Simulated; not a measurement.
# Co6P6Tm3, PBE: a self-consistent calculation at fixed positions

Program: an electronic-structure code (development build), plane waves with its own PAW datasets. The cell is a slab in vacuum. It was generated, and needn't be a real material.

## Input

Lengths are in Å, energies in eV and positions fractional. Keys for the starting density, mixing and convergence are left out.

```yaml
crystal:
  lattice:
    - [3.753339, 0.0, 0.0]
    - [-0.1236, 3.871319, 0.0]
    - [0.0, 0.0, 24.178532]
  atoms:
    - { symbol: Co, position: [0.044853, 0.530054, 0.126823] }
    - { symbol: Co, position: [0.662308, 0.048513, 0.323941] }
    - { symbol: Co, position: [0.160728, 0.499085, 0.522332] }
    - { symbol: Co, position: [0.522159, 0.066346, 0.12187] }
    - { symbol: Co, position: [0.127959, 0.541417, 0.321793] }
    - { symbol: Co, position: [0.65935, 0.025868, 0.523561] }
    - { symbol: P, position: [0.561088, 0.591994, 0.072265] }
    - { symbol: P, position: [0.102955, 0.059151, 0.273196] }
    - { symbol: P, position: [0.679873, 0.542335, 0.470484] }
    - { symbol: P, position: [0.103135, 0.033229, 0.170916] }
    - { symbol: P, position: [0.66676, 0.536788, 0.370477] }
    - { symbol: P, position: [0.16779, 0.025255, 0.576993] }
    - { symbol: Tm, position: [0.076038, 0.063017, 0.031903] }
    - { symbol: Tm, position: [0.608812, 0.542286, 0.226066] }
    - { symbol: Tm, position: [0.138715, 0.022551, 0.424235] }
kpoints:
  mp_grid: { grid: [5, 5, 1], shift: [0.5, 0.0, 0.0] }
magnetization:
  spin_polarized: false
scf:
  occupations: { method: fermi_dirac }
  lower_state_search: "off"
hamiltonian:
  pseudopotentials: { kind: paw }
  xc: pbe
basis:
  ecutwfc: 420
```

## Result

- Free energy: -74036.1296 eV per cell, -4935.7420 eV per atom (its zero depends on the PAW datasets)
- Energy extrapolated to zero smearing: -74035.4491 eV per cell
- Valence electrons: 201
- k-points at the start of the run: 13
- Spin: not polarised

Electrons near each atom are the smooth valence density's integral over a sphere (radii in Å: Co 1.39, P 1.39, Tm 1.40). The spheres may overlap, only waves up to 11 Å⁻¹ are summed, and the values aren't ionic charges.

| Atom | Electrons |
|---|---|
| Co 1 | 17.28 |
| Co 2 | 17.41 |
| Co 3 | 17.06 |
| Co 4 | 17.49 |
| Co 5 | 17.39 |
| Co 6 | 17.05 |
| P 7 | 4.97 |
| P 8 | 5.21 |
| P 9 | 5.02 |
| P 10 | 5.39 |
| P 11 | 5.21 |
| P 12 | 4.54 |
| Tm 13 | 20.99 |
| Tm 14 | 21.02 |
| Tm 15 | 21.04 |

Long-wave Fourier components of the smooth valence density, as its integral over the cell times exp(-iG·r), in electrons:

| h k l | d, Å | Re | Im |
|---|---|---|---|
| 0 0 1 | 24.178 | -25.5 | -100 |
| 0 0 2 | 12.089 | 26.6 | -17.4 |
| 0 0 3 | 8.059 | -17.4 | -18.2 |
| 0 0 4 | 6.045 | 9.61 | -35.5 |
| 0 0 5 | 4.836 | -28.9 | 15.9 |
| 0 0 6 | 4.030 | 19.2 | -8.98 |
| 0 1 0 | 3.871 | 15.8 | -9.84 |
| 0 1 1 | 3.823 | -1.85 | 3.80 |
| 0 1 -1 | 3.823 | -1.49 | -9.59 |
| 1 0 0 | 3.751 | 15.7 | -10.4 |
| 1 0 1 | 3.707 | 4.81 | 3.85 |
| 1 0 -1 | 3.707 | -2.90 | 0.22 |
| 0 1 2 | 3.687 | 33.7 | -3.22 |
| 0 1 -2 | 3.687 | 39.0 | -20.4 |

This state isn't known to be the ground state.
